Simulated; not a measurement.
# CrSn4, PBE with spin-orbit coupling: a self-consistent calculation at fixed positions

Program: an electronic-structure code (development build), plane waves with its own PAW datasets. The cell is a known structure type with other elements put in, then strained and with its atoms displaced. It was generated, and needn't be a real material.

## Input

Lengths are in Å, energies in eV and positions fractional. Keys for the starting density, mixing and convergence are left out.

```yaml
crystal:
  lattice:
    - [0.005859, 4.695929, 0.098044]
    - [4.480627, 0.005859, 0.066407]
    - [2.162852, 2.232203, -5.803753]
  atoms:
    - { symbol: Cr, position: [0.006799, 0.982198, 0.015855], spin: 3, spin_axis: [0.26913, 0.90338, -0.33387] }
    - { symbol: Sn, position: [0.370803, 0.334991, 0.243452] }
    - { symbol: Sn, position: [0.648313, 0.644793, 0.748543] }
    - { symbol: Sn, position: [0.736649, 0.242627, 0.515043] }
    - { symbol: Sn, position: [0.273825, 0.707913, 0.521853] }
kpoints:
  mp_grid: { grid: [4, 4, 3], shift: [0.0, 0.5, 0.0] }
magnetization:
  noncollinear: true
  spin_orbit: true
scf:
  occupations: { method: gaussian, width: 0.0259 }
hamiltonian:
  pseudopotentials: { kind: paw_fr }
  xc: pbe
basis:
  ecutwfc: 420
```

## Result

- Free energy: -27478.1528 eV per cell, -5495.6306 eV per atom (its zero depends on the PAW datasets)
- Energy extrapolated to zero smearing: -27478.1522 eV per cell
- Valence electrons: 70
- k-points at the start of the run: 48
- Spin: spinor wavefunctions
- Total spin moment of the cell: about (-1.0, -1.1, 4.9) μB

Electrons near each atom are the smooth valence density's integral over a sphere (radii in Å: Cr 1.40, Sn 1.40). The spheres may overlap, only waves up to 11 Å⁻¹ are summed, and the values aren't ionic charges. The spin moments are the program's own, under a smooth weight round each atom that overlaps its neighbours', so an atom can show some of a neighbour's spin and they needn't add up to the total.

| Atom | Electrons | Spin moment (x, y, z), μB |
|---|---|---|
| Cr 1 | 12.73 | -0.78, -0.82, 3.65 |
| Sn 2 | 12.40 | 0.00, 0.00, 0.01 |
| Sn 3 | 12.57 | 0.00, 0.00, 0.01 |
| Sn 4 | 12.50 | -0.01, -0.01, 0.02 |
| Sn 5 | 12.48 | -0.01, -0.01, 0.02 |

Long-wave Fourier components of the smooth valence density, as its integral over the cell times exp(-iG·r), in electrons:

| h k l | d, Å | Re | Im |
|---|---|---|---|
| 0 0 1 | 5.880 | -10.8 | 1.51 |
| 1 0 0 | 4.422 | -4.68 | 0.41 |
| 1 0 1 | 4.299 | -2.21 | -1.46 |
| 0 1 0 | 4.226 | -2.72 | 0.15 |
| 0 1 1 | 4.147 | -4.16 | -1.31 |
| 1 1 1 | 3.243 | 9.10 | 0.05 |
| 1 -1 0 | 3.237 | 10.2 | -0.47 |
| 1 0 -1 | 3.071 | 23.7 | -0.39 |
| 0 1 -1 | 2.992 | 24.5 | 3.06 |
| 1 0 2 | 2.950 | 16.5 | -1.66 |
| 0 0 2 | 2.940 | 8.67 | -6.32 |
| 0 1 2 | 2.909 | 16.6 | 0.23 |
| 1 1 0 | 2.900 | 20.6 | 2.53 |
| 1 -1 -1 | 2.845 | 26.0 | -1.88 |

This state isn't known to be the ground state.
